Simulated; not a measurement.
# Ta6Au2, PBE: a self-consistent calculation at fixed positions

Program: an electronic-structure code (development build), plane waves with its own PAW datasets. The cell is strained, with displaced atoms. It was generated, and needn't be a real material.

## Input

Lengths are in Å, energies in eV and positions fractional. Keys for the starting density, mixing and convergence are left out.

```yaml
crystal:
  lattice:
    - [5.235235, 0.217527, 0.076371]
    - [0.217527, 5.222083, 0.093231]
    - [0.076371, 0.093231, 5.220199]
  atoms:
    - { symbol: Ta, position: [0.258594, 0.968719, 0.495449] }
    - { symbol: Ta, position: [0.460816, 0.731536, 0.024138] }
    - { symbol: Ta, position: [0.76069, 0.984827, 0.513884] }
    - { symbol: Ta, position: [0.489559, 0.233637, 0.988182] }
    - { symbol: Ta, position: [0.040437, 0.497748, 0.765153] }
    - { symbol: Ta, position: [0.037743, 0.475295, 0.269622] }
    - { symbol: Au, position: [0.025293, 0.957118, 0.984969] }
    - { symbol: Au, position: [0.492931, 0.492602, 0.467383] }
kpoints:
  mp_grid: { grid: [4, 4, 4], shift: [0.5, 0.0, 0.5] }
magnetization:
  spin_polarized: false
scf:
  occupations: { method: fermi_dirac }
  lower_state_search: "off"
hamiltonian:
  pseudopotentials: { kind: paw }
  xc: pbe
basis:
  ecutwfc: 420
```

## Result

- Free energy: -85890.6805 eV per cell, -10736.3351 eV per atom (its zero depends on the PAW datasets)
- Energy extrapolated to zero smearing: -85890.5427 eV per cell
- Valence electrons: 116
- k-points at the start of the run: 32
- Spin: not polarised

Electrons near each atom are the smooth valence density's integral over a sphere (radii in Å: Ta 1.40, Au 1.40). The spheres may overlap, only waves up to 11 Å⁻¹ are summed, and the values aren't ionic charges.

| Atom | Electrons |
|---|---|
| Ta 1 | 11.43 |
| Ta 2 | 11.53 |
| Ta 3 | 11.24 |
| Ta 4 | 11.32 |
| Ta 5 | 11.39 |
| Ta 6 | 11.41 |
| Au 7 | 18.22 |
| Au 8 | 18.23 |

Long-wave Fourier components of the smooth valence density, as its integral over the cell times exp(-iG·r), in electrons:

| h k l | d, Å | Re | Im |
|---|---|---|---|
| 1 0 0 | 5.220 | -0.33 | -11.4 |
| 0 0 1 | 5.216 | -0.12 | -1.90 |
| 0 1 0 | 5.206 | -0.82 | 4.73 |
| 1 1 0 | 3.848 | 13.7 | 6.02 |
| 0 1 1 | 3.749 | 10.7 | 6.54 |
| 1 0 1 | 3.741 | 9.49 | 0.71 |
| 1 0 -1 | 3.641 | 11.4 | -8.58 |
| 0 1 -1 | 3.624 | 10.2 | -2.60 |
| 1 -1 0 | 3.543 | 8.52 | -0.37 |
| 1 1 1 | 3.165 | -2.47 | -0.94 |
| 1 1 -1 | 3.032 | 4.02 | 2.35 |
| 1 -1 -1 | 2.938 | -3.11 | -3.64 |
| 1 -1 1 | 2.925 | 0.70 | -6.36 |
| 2 0 0 | 2.610 | 29.0 | -2.83 |

This state isn't known to be the ground state.
